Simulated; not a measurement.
# Ge2Zr2S2, BLYP: a self-consistent calculation at fixed positions

Program: an electronic-structure code (development build), plane waves with its own PAW datasets. The cell matches entry 1538435 of the Crystallography Open Database, at 0.970 times its volume per atom.

## Input

Lengths are in Å, energies in eV and positions fractional. Keys for the starting density, mixing and convergence are left out.

```yaml
crystal:
  lattice:
    - [3.573833, 0.0, 0.0]
    - [0.0, 3.573833, 0.0]
    - [0.0, 0.0, 7.919853]
  atoms:
    - { symbol: Ge, position: [0.0, 0.0, 0.0] }
    - { symbol: Ge, position: [0.5, 0.5, 0.0] }
    - { symbol: Zr, position: [0.0, 0.5, 0.277] }
    - { symbol: Zr, position: [0.5, 0.0, 0.723] }
    - { symbol: S, position: [0.0, 0.5, 0.622] }
    - { symbol: S, position: [0.5, 0.0, 0.378] }
kpoints:
  mp_grid: { grid: [5, 5, 3], shift: [0.0, 0.0, 0.0] }
magnetization:
  spin_polarized: false
scf:
  occupations: { method: fermi_dirac }
  lower_state_search: "off"
hamiltonian:
  pseudopotentials: { kind: paw }
  xc: blyp
basis:
  ecutwfc: 420
```

## Result

- Free energy: -18822.3777 eV per cell, -3137.0629 eV per atom (its zero depends on the PAW datasets)
- Energy extrapolated to zero smearing: -18822.3412 eV per cell
- Valence electrons: 64
- k-points at the start of the run: 12
- Spin: not polarised

Electrons near each atom are the smooth valence density's integral over a sphere (radii in Å: Ge 1.40, Zr 1.40, S 1.32). The spheres may overlap, only waves up to 11 Å⁻¹ are summed, and the values aren't ionic charges.

| Atom | Electrons |
|---|---|
| Ge 1 | 13.40 |
| Ge 2 | 13.40 |
| Zr 3 | 10.09 |
| Zr 4 | 10.09 |
| S 5 | 5.55 |
| S 6 | 5.55 |

Long-wave Fourier components of the smooth valence density, as its integral over the cell times exp(-iG·r), in electrons:

| h k l | d, Å | Re | Im |
|---|---|---|---|
| 0 0 1 | 7.920 | 15.0 | 0.00 |
| 0 0 2 | 3.960 | 7.90 | 0.00 |
| 0 1 1 | 3.257 | 0.00 | 8.58 |
| 0 1 -1 | 3.257 | 0.00 | -8.58 |
| 1 0 1 | 3.257 | 0.00 | -8.58 |
| 1 0 -1 | 3.257 | 0.00 | 8.58 |
| 0 1 2 | 2.653 | 0.00 | 0.95 |
| 0 1 -2 | 2.653 | 0.00 | -0.95 |
| 1 0 2 | 2.653 | 0.00 | -0.95 |
| 1 0 -2 | 2.653 | 0.00 | 0.95 |
| 0 0 3 | 2.640 | 25.4 | 0.00 |
| 1 1 0 | 2.527 | 4.26 | 0.00 |
| 1 -1 0 | 2.527 | 4.26 | 0.00 |
| 1 1 1 | 2.408 | 20.8 | 0.00 |

This state isn't known to be the ground state.
